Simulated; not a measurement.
# Ge2O10Na2Te2, PBEsol: a self-consistent calculation at fixed positions

Program: an electronic-structure code (development build), plane waves with its own PAW datasets. The cell is a known structure type with other elements put in, then strained and with its atoms displaced. It was generated, and needn't be a real material.

## Input

Lengths are in Å, energies in eV and positions fractional. Keys for the starting density, mixing and convergence are left out.

```yaml
crystal:
  lattice:
    - [3.609402, 4.851184, 0.008896]
    - [3.661788, -4.891396, 0.055642]
    - [3.240508, 0.016934, -7.304845]
  atoms:
    - { symbol: Ge, position: [0.306799, 0.672382, 0.74315] }
    - { symbol: Ge, position: [0.662173, 0.304847, 0.266033] }
    - { symbol: O, position: [0.325149, 0.901188, 0.883425] }
    - { symbol: O, position: [0.10312, 0.695868, 0.591908] }
    - { symbol: O, position: [0.67389, 0.093252, 0.135453] }
    - { symbol: O, position: [0.88547, 0.318314, 0.377979] }
    - { symbol: Na, position: [0.284983, 0.634869, 0.263866] }
    - { symbol: Na, position: [0.66274, 0.339685, 0.735276] }
    - { symbol: O, position: [0.103478, 0.966618, 0.22532] }
    - { symbol: O, position: [0.96532, 0.07999, 0.746163] }
    - { symbol: Te, position: [0.990844, 0.006514, 0.998559] }
    - { symbol: Te, position: [0.974042, 0.992538, 0.513144] }
    - { symbol: O, position: [0.607139, 0.766023, 0.612444] }
    - { symbol: O, position: [0.237467, 0.362656, 0.94626] }
    - { symbol: O, position: [0.349597, 0.208102, 0.435437] }
    - { symbol: O, position: [0.765937, 0.636927, 0.093927] }
kpoints:
  mp_grid: { grid: [4, 3, 3], shift: [0.5, 0.0, 0.0] }
magnetization:
  spin_polarized: false
scf:
  occupations: { method: fermi_dirac }
  lower_state_search: "off"
hamiltonian:
  pseudopotentials: { kind: paw }
  xc: pbesol
basis:
  ecutwfc: 420
```

## Result

- Free energy: -30863.3094 eV per cell, -1928.9568 eV per atom (its zero depends on the PAW datasets)
- Energy extrapolated to zero smearing: -30863.2812 eV per cell
- Valence electrons: 138
- k-points at the start of the run: 18
- Spin: not polarised

Electrons near each atom are the smooth valence density's integral over a sphere (radii in Å: Ge 1.40, O 0.95, Na 1.40, Te 1.40). The spheres may overlap, only waves up to 11 Å⁻¹ are summed, and the values aren't ionic charges.

| Atom | Electrons |
|---|---|
| Ge 1 | 13.70 |
| Ge 2 | 13.84 |
| O 3 | 5.49 |
| O 4 | 5.56 |
| O 5 | 5.57 |
| O 6 | 5.63 |
| Na 7 | 8.15 |
| Na 8 | 8.13 |
| O 9 | 5.52 |
| O 10 | 5.64 |
| Te 11 | 14.05 |
| Te 12 | 13.98 |
| O 13 | 5.74 |
| O 14 | 5.50 |
| O 15 | 5.60 |
| O 16 | 5.56 |

Long-wave Fourier components of the smooth valence density, as its integral over the cell times exp(-iG·r), in electrons:

| h k l | d, Å | Re | Im |
|---|---|---|---|
| 0 0 1 | 7.333 | -2.83 | 0.15 |
| 0 1 0 | 5.541 | 16.9 | -2.36 |
| 1 0 0 | 5.470 | 16.1 | -2.14 |
| 0 1 1 | 5.331 | -14.4 | 0.69 |
| 1 0 1 | 5.307 | 13.3 | -1.90 |
| 1 -1 0 | 4.871 | 4.00 | 0.63 |
| 1 -1 1 | 4.075 | -8.55 | 4.36 |
| 1 -1 -1 | 4.040 | 16.6 | -2.03 |
| 0 1 -1 | 3.859 | 19.4 | -0.87 |
| 1 0 -1 | 3.820 | -13.6 | -1.23 |
| 0 0 2 | 3.667 | -11.3 | -4.56 |
| 1 0 2 | 3.657 | 41.4 | -2.05 |
| 0 1 2 | 3.651 | 43.3 | -1.95 |
| 1 1 1 | 3.628 | 1.51 | 0.44 |

This state isn't known to be the ground state.
